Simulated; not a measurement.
# CsMoBr3, a composed functional: a self-consistent calculation at fixed positions

Program: an electronic-structure code (development build), plane waves with its own PAW datasets. The cell is a known structure type with other elements put in, then strained and with its atoms displaced. It was generated, and needn't be a real material.

## Input

Lengths are in Å, energies in eV and positions fractional. Keys for the starting density, mixing and convergence are left out.

```yaml
crystal:
  lattice:
    - [5.128396, -0.029576, 0.007548]
    - [-0.029576, 5.106558, 0.005763]
    - [0.007548, 0.005763, 5.303172]
  atoms:
    - { symbol: Cs, position: [0.017374, 0.96758, 0.966076] }
    - { symbol: Mo, position: [0.498078, 0.524285, 0.523999] }
    - { symbol: Br, position: [0.008359, 0.477189, 0.497709] }
    - { symbol: Br, position: [0.538855, 0.022613, 0.466609] }
    - { symbol: Br, position: [0.525982, 0.500977, 0.019289] }
kpoints:
  mp_grid: { grid: [2, 2, 2], shift: [0, 0, 0] }
magnetization:
  spin_polarized: false
scf:
  occupations: { method: cold, width: 0.0955 }
hamiltonian:
  pseudopotentials: { kind: paw }
  xc:
    exchange: pbe
    correlation: pbe
    exx: { coeff: 0.456, omega: 0.335 }
basis:
  ecutwfc: 420
```

## Result

The hybrid ran on the mesh above. Its free energy and density were then corrected to a 4×4×4 mesh, by adding the change that a PBE run showed between the two meshes.

- Free energy: -19002.3294 eV per cell, -3800.4659 eV per atom (its zero depends on the PAW datasets)
- Valence electrons: 44
- k-points at the start of the run: 8
- Spin: not polarised

Electrons near each atom are the smooth valence density's integral over a sphere (radii in Å: Cs 1.40, Mo 1.40, Br 1.40). The spheres may overlap, only waves up to 11 Å⁻¹ are summed, and the values aren't ionic charges.

| Atom | Electrons |
|---|---|
| Cs 1 | 6.71 |
| Mo 2 | 12.48 |
| Br 3 | 6.25 |
| Br 4 | 6.25 |
| Br 5 | 6.20 |

Long-wave Fourier components of the smooth valence density, as its integral over the cell times exp(-iG·r), in electrons:

| h k l | d, Å | Re | Im |
|---|---|---|---|
| 0 0 1 | 5.303 | -10.4 | 1.16 |
| 1 0 0 | 5.128 | -10.2 | 1.04 |
| 0 1 0 | 5.106 | -10.3 | 1.44 |
| 1 0 1 | 3.692 | 9.59 | 0.28 |
| 0 1 1 | 3.682 | 8.57 | -0.22 |
| 1 0 -1 | 3.681 | 8.65 | -1.08 |
| 0 1 -1 | 3.674 | 9.70 | 1.36 |
| 1 -1 0 | 3.639 | 9.08 | 0.81 |
| 1 1 0 | 3.598 | 9.31 | -0.40 |
| 1 -1 1 | 3.001 | 3.66 | -1.41 |
| 1 -1 -1 | 3.000 | 3.67 | -5.51 |
| 1 1 1 | 2.982 | 3.78 | 2.08 |
| 1 1 -1 | 2.972 | 3.22 | -1.95 |
| 0 0 2 | 2.652 | 14.6 | -0.68 |

A later search on this cell and these settings reached a state 35 meV per atom lower, so the state above isn't the ground state.
